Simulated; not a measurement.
# Zr4Au2, a composed functional: a self-consistent calculation at fixed positions

Program: an electronic-structure code (development build), plane waves with its own PAW datasets. The cell is strained, with displaced atoms. It was generated, and needn't be a real material.

## Input

Lengths are in Å, energies in eV and positions fractional. Keys for the starting density, mixing and convergence are left out.

```yaml
crystal:
  lattice:
    - [-1.541693, 1.741538, 5.693516]
    - [3.198434, -0.037208, 0.04332]
    - [-0.074415, 6.344527, 0.155693]
  atoms:
    - { symbol: Zr, position: [0.710773, 0.376472, 0.32013] }
    - { symbol: Zr, position: [0.66806, 0.318206, 0.821856] }
    - { symbol: Zr, position: [0.28296, 0.657033, 0.164666] }
    - { symbol: Zr, position: [0.328817, 0.642187, 0.654197] }
    - { symbol: Au, position: [0.97946, 0.997569, 0.016881] }
    - { symbol: Au, position: [0.012054, 0.004258, 0.498924] }
kpoints:
  mp_grid: { grid: [2, 4, 2], shift: [0, 0, 0] }
magnetization:
  spin_polarized: false
scf:
  occupations: { method: gaussian, width: 0.1496 }
hamiltonian:
  pseudopotentials: { kind: paw }
  xc: { exchange: pbe, correlation: pbe, exx: { coeff: 0.284 } }
basis:
  ecutwfc: 420
```

## Result

The hybrid ran on the mesh above. Its free energy and density were then corrected to a 3×6×3 mesh, by adding the change that a PBE run showed between the two meshes.

- Free energy: -43043.9755 eV per cell, -7173.9959 eV per atom (its zero depends on the PAW datasets)
- Valence electrons: 86
- k-points at the start of the run: 12
- Spin: not polarised

Electrons near each atom are the smooth valence density's integral over a sphere (radii in Å: Zr 1.40, Au 1.40). The spheres may overlap, only waves up to 11 Å⁻¹ are summed, and the values aren't ionic charges.

| Atom | Electrons |
|---|---|
| Zr 1 | 10.19 |
| Zr 2 | 10.08 |
| Zr 3 | 10.13 |
| Zr 4 | 10.10 |
| Au 5 | 18.23 |
| Au 6 | 18.21 |

Long-wave Fourier components of the smooth valence density, as its integral over the cell times exp(-iG·r), in electrons:

| h k l | d, Å | Re | Im |
|---|---|---|---|
| 0 0 1 | 6.027 | -0.54 | -2.29 |
| 1 0 0 | 5.670 | 18.9 | 0.69 |
| 1 0 1 | 4.978 | 0.32 | -2.84 |
| 1 0 -1 | 3.606 | 0.21 | 7.13 |
| 0 1 0 | 3.099 | 10.1 | -0.12 |
| 1 0 2 | 3.091 | 9.57 | -3.75 |
| 1 -1 0 | 3.055 | 10.7 | 0.53 |
| 0 0 2 | 3.014 | 11.0 | -3.86 |
| 2 0 1 | 2.944 | -0.05 | 4.82 |
| 1 -1 1 | 2.859 | -2.10 | 0.92 |
| 2 0 0 | 2.835 | 6.27 | 0.66 |
| 0 1 1 | 2.821 | 2.44 | -0.18 |
| 0 1 -1 | 2.696 | -0.38 | -0.12 |
| 1 -1 -1 | 2.608 | -0.14 | 1.06 |

This state isn't known to be the ground state.
